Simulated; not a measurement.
# HoBaFe2O5, PBE: a self-consistent calculation at fixed positions

Program: an electronic-structure code (development build), plane waves with its own PAW datasets. The cell is strained, with displaced atoms. It was generated, and needn't be a real material.

## Input

Lengths are in Å, energies in eV and positions fractional. Keys for the starting density, mixing and convergence are left out.

```yaml
crystal:
  lattice:
    - [3.970593, 0.005603, -0.016504]
    - [0.005583, 3.989579, -0.011612]
    - [-0.031733, -0.022408, 7.643211]
  atoms:
    - { symbol: Ho, position: [0.003037, 0.007729, 0.486639] }
    - { symbol: Ba, position: [0.979645, 0.023299, 0.001897] }
    - { symbol: Fe, position: [0.520523, 0.496874, 0.24944] }
    - { symbol: Fe, position: [0.485517, 0.508905, 0.745651] }
    - { symbol: O, position: [0.467109, 0.472855, 0.000974] }
    - { symbol: O, position: [0.515641, 0.013098, 0.31836] }
    - { symbol: O, position: [0.509092, 0.976296, 0.674979] }
    - { symbol: O, position: [0.99606, 0.500628, 0.309459] }
    - { symbol: O, position: [0.009798, 0.496214, 0.686818] }
kpoints:
  mp_grid: { grid: [5, 5, 3], shift: [0.0, 0.5, 0.5] }
magnetization:
  spin_polarized: false
scf:
  occupations: { method: fermi_dirac }
  lower_state_search: "off"
hamiltonian:
  pseudopotentials: { kind: paw }
  xc: pbe
basis:
  ecutwfc: 420
```

## Result

- Free energy: -29068.8363 eV per cell, -3229.8707 eV per atom (its zero depends on the PAW datasets)
- Energy extrapolated to zero smearing: -29068.3653 eV per cell
- Valence electrons: 93
- k-points at the start of the run: 38
- Spin: not polarised

Electrons near each atom are the smooth valence density's integral over a sphere (radii in Å: Ho 1.40, Ba 1.40, Fe 1.40, O 0.95). The spheres may overlap, only waves up to 11 Å⁻¹ are summed, and the values aren't ionic charges.

| Atom | Electrons |
|---|---|
| Ho 1 | 18.92 |
| Ba 2 | 7.38 |
| Fe 3 | 16.03 |
| Fe 4 | 15.95 |
| O 5 | 5.65 |
| O 6 | 5.63 |
| O 7 | 5.60 |
| O 8 | 5.64 |
| O 9 | 5.60 |

Long-wave Fourier components of the smooth valence density, as its integral over the cell times exp(-iG·r), in electrons:

| h k l | d, Å | Re | Im |
|---|---|---|---|
| 0 0 1 | 7.643 | -14.9 | -1.90 |
| 0 1 0 | 3.990 | -9.87 | -1.71 |
| 1 0 0 | 3.970 | -9.59 | 0.41 |
| 0 0 2 | 3.821 | -13.6 | 1.20 |
| 0 1 -1 | 3.545 | -13.8 | 0.41 |
| 1 0 -1 | 3.535 | -17.8 | 0.93 |
| 0 1 1 | 3.528 | -17.6 | -2.23 |
| 1 0 1 | 3.511 | -11.2 | -1.65 |
| 1 1 0 | 2.818 | 24.6 | 0.29 |
| 1 -1 0 | 2.810 | 24.6 | 2.54 |
| 0 1 -2 | 2.768 | 33.0 | -4.98 |
| 1 0 -2 | 2.765 | 32.4 | -4.36 |
| 0 1 2 | 2.752 | 34.4 | 0.50 |
| 1 0 2 | 2.742 | 31.5 | 1.39 |

This state isn't known to be the ground state.
